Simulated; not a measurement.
# Sn2Sr2N2, r2SCAN: a self-consistent calculation at fixed positions

Program: an electronic-structure code (development build), plane waves with its own PAW datasets. The cell is a known structure type with other elements put in, at an estimated volume. It was generated, and needn't be a real material.

## Input

Lengths are in Å, energies in eV and positions fractional. Keys for the starting density, mixing and convergence are left out.

```yaml
crystal:
  lattice:
    - [1.78877, 3.098236, 0.0]
    - [-1.78877, 3.098236, 0.0]
    - [0.0, 0.0, 11.699457]
  atoms:
    - { symbol: Sn, position: [0.0, 0.0, 4.0e-05] }
    - { symbol: Sn, position: [0.0, 0.0, 0.50004] }
    - { symbol: Sr, position: [0.3333, 0.3334, 0.2466] }
    - { symbol: Sr, position: [0.6666, 0.6667, 0.7466] }
    - { symbol: "N", position: [0.6667, 0.6666, 0.098] }
    - { symbol: "N", position: [0.3334, 0.3333, 0.598] }
kpoints:
  mp_grid: { grid: [6, 6, 2], shift: [0.0, 0.0, 0.5] }
magnetization:
  spin_polarized: false
scf:
  occupations: { method: gaussian, width: 0.0825 }
  lower_state_search: "off"
hamiltonian:
  pseudopotentials: { kind: paw }
  xc: r2scan
basis:
  ecutwfc: 500
```

## Result

- Free energy: -19958.1047 eV per cell, -3326.3508 eV per atom (its zero depends on the PAW datasets)
- Energy extrapolated to zero smearing: -19958.0910 eV per cell
- Valence electrons: 58
- k-points at the start of the run: 21
- Spin: not polarised

Electrons near each atom are the smooth valence density's integral over a sphere (radii in Å: Sn 1.40, Sr 1.40, N 1.02). The spheres may overlap, only waves up to 11 Å⁻¹ are summed, and the values aren't ionic charges.

| Atom | Electrons |
|---|---|
| Sn 1 | 12.16 |
| Sn 2 | 12.16 |
| Sr 3 | 8.11 |
| Sr 4 | 8.11 |
| N 5 | 4.71 |
| N 6 | 4.71 |

Long-wave Fourier components of the smooth valence density, as its integral over the cell times exp(-iG·r), in electrons:

| h k l | d, Å | Re | Im |
|---|---|---|---|
| 0 0 2 | 5.850 | 11.2 | -9.20 |
| 0 1 0 | 3.098 | 8.29 | 0.00 |
| 1 0 0 | 3.098 | 8.29 | 0.00 |
| 1 1 0 | 3.098 | 8.29 | 0.00 |
| 0 1 1 | 2.995 | -4.41 | 4.68 |
| 0 1 -1 | 2.995 | 4.40 | 4.67 |
| 1 0 1 | 2.995 | -4.40 | 4.67 |
| 1 0 -1 | 2.995 | 4.41 | 4.68 |
| 1 1 1 | 2.995 | 4.41 | -4.68 |
| 1 1 -1 | 2.995 | -4.41 | -4.68 |
| 0 0 4 | 2.925 | 19.1 | -3.06 |
| 0 1 2 | 2.738 | 18.1 | 3.32 |
| 0 1 -2 | 2.738 | 18.1 | -3.32 |
| 1 0 2 | 2.738 | 18.1 | 3.32 |

This state isn't known to be the ground state.
